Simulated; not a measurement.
# CdSe2Bi, PBE: a self-consistent calculation at fixed positions

Program: an electronic-structure code (development build), plane waves with its own PAW datasets. The cell is a known structure type with other elements put in, then strained and with its atoms displaced. It was generated, and needn't be a real material.

## Input

Lengths are in Å, energies in eV and positions fractional. Keys for the starting density, mixing and convergence are left out.

```yaml
crystal:
  lattice:
    - [3.450887, -0.031088, -0.028294]
    - [-1.752367, 3.181652, 0.030291]
    - [-0.076904, 0.050667, 9.587438]
  atoms:
    - { symbol: Cd, position: [0.313791, 0.648059, 0.511198] }
    - { symbol: Se, position: [0.016151, 0.021448, 0.314158] }
    - { symbol: Se, position: [0.002978, 0.993755, 0.691376] }
    - { symbol: Bi, position: [0.003589, 0.991519, 0.004567] }
kpoints:
  mp_grid: { grid: [6, 6, 2], shift: [0.0, 0.0, 0.5] }
magnetization:
  spin_polarized: false
scf:
  occupations: { method: methfessel_paxton, width: 0.0185 }
  lower_state_search: "off"
hamiltonian:
  pseudopotentials: { kind: paw }
  xc: pbe
basis:
  ecutwfc: 420
```

## Result

- Free energy: -31589.3855 eV per cell, -7897.3464 eV per atom (its zero depends on the PAW datasets)
- Energy extrapolated to zero smearing: -31589.3855 eV per cell
- Valence electrons: 67
- k-points at the start of the run: 36
- Spin: not polarised

Electrons near each atom are the smooth valence density's integral over a sphere (radii in Å: Cd 1.40, Se 1.40, Bi 1.40). The spheres may overlap, only waves up to 11 Å⁻¹ are summed, and the values aren't ionic charges.

| Atom | Electrons |
|---|---|
| Cd 1 | 18.77 |
| Se 2 | 14.86 |
| Se 3 | 14.94 |
| Bi 4 | 12.64 |

Long-wave Fourier components of the smooth valence density, as its integral over the cell times exp(-iG·r), in electrons:

| h k l | d, Å | Re | Im |
|---|---|---|---|
| 0 0 1 | 9.586 | -16.7 | 1.14 |
| 0 0 2 | 4.793 | 8.33 | -2.32 |
| 0 0 3 | 3.195 | 15.5 | 1.13 |
| 0 1 0 | 3.166 | 22.3 | 10.5 |
| 1 -1 0 | 3.052 | 23.0 | 10.9 |
| 0 1 1 | 3.015 | 5.25 | -10.5 |
| 1 0 0 | 3.008 | 24.3 | -13.9 |
| 0 1 -1 | 2.997 | 10.2 | -9.36 |
| 1 -1 -1 | 2.924 | 6.10 | -11.3 |
| 1 -1 1 | 2.892 | 6.18 | -12.3 |
| 1 0 -1 | 2.877 | 4.58 | 12.7 |
| 1 0 1 | 2.862 | 4.63 | 11.9 |
| 0 1 2 | 2.654 | -12.0 | 11.8 |
| 0 1 -2 | 2.629 | -17.2 | 9.61 |

This state isn't known to be the ground state.
